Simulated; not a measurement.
# SbN2, PBE: a self-consistent calculation at fixed positions

Program: an electronic-structure code (development build), plane waves with its own PAW datasets. The cell is a known structure type with other elements put in, then strained and with its atoms displaced. It was generated, and needn't be a real material.

## Input

Lengths are in Å, energies in eV and positions fractional. Keys for the starting density, mixing and convergence are left out.

```yaml
crystal:
  lattice:
    - [-0.034758, 2.687281, 2.834674]
    - [2.838077, -0.035893, 2.83581]
    - [2.785137, 2.635477, 0.017047]
  atoms:
    - { symbol: Sb, position: [0.025963, 0.996945, 0.015624] }
    - { symbol: "N", position: [0.240703, 0.278331, 0.223762] }
    - { symbol: "N", position: [0.734137, 0.769513, 0.740028] }
kpoints:
  mp_grid: { grid: [6, 6, 6], shift: [0.5, 0.0, 0.5] }
magnetization:
  spin_polarized: false
scf:
  occupations: { method: cold, width: 0.0908 }
  lower_state_search: "off"
hamiltonian:
  pseudopotentials: { kind: paw }
  xc: pbe
basis:
  ecutwfc: 420
```

## Result

- Free energy: -7247.6326 eV per cell, -2415.8775 eV per atom (its zero depends on the PAW datasets)
- Energy extrapolated to zero smearing: -7247.6321 eV per cell
- Valence electrons: 25
- k-points at the start of the run: 108
- Spin: not polarised

Electrons near each atom are the smooth valence density's integral over a sphere (radii in Å: Sb 1.40, N 1.02). The spheres may overlap, only waves up to 11 Å⁻¹ are summed, and the values aren't ionic charges.

| Atom | Electrons |
|---|---|
| Sb 1 | 12.88 |
| N 2 | 4.56 |
| N 3 | 4.55 |

Long-wave Fourier components of the smooth valence density, as its integral over the cell times exp(-iG·r), in electrons:

| h k l | d, Å | Re | Im |
|---|---|---|---|
| 0 1 0 | 3.240 | 9.09 | 0.19 |
| 1 0 0 | 3.239 | 9.02 | -1.50 |
| 1 1 1 | 3.183 | 8.89 | -2.17 |
| 0 0 1 | 3.157 | 9.42 | -0.83 |
| 0 1 1 | 2.828 | 1.92 | -0.42 |
| 1 1 0 | 2.827 | 1.88 | -0.74 |
| 1 0 1 | 2.678 | 1.70 | -3.24 |
| 1 2 1 | 2.006 | 9.71 | -1.74 |
| 1 0 -1 | 1.993 | 9.76 | -0.52 |
| 1 -1 0 | 1.976 | 9.54 | -0.19 |
| 2 1 1 | 1.950 | 9.05 | -1.82 |
| 0 1 -1 | 1.938 | 9.28 | -0.30 |
| 1 1 2 | 1.914 | 8.90 | -1.32 |
| 0 2 1 | 1.714 | 4.81 | -0.31 |

This state isn't known to be the ground state.
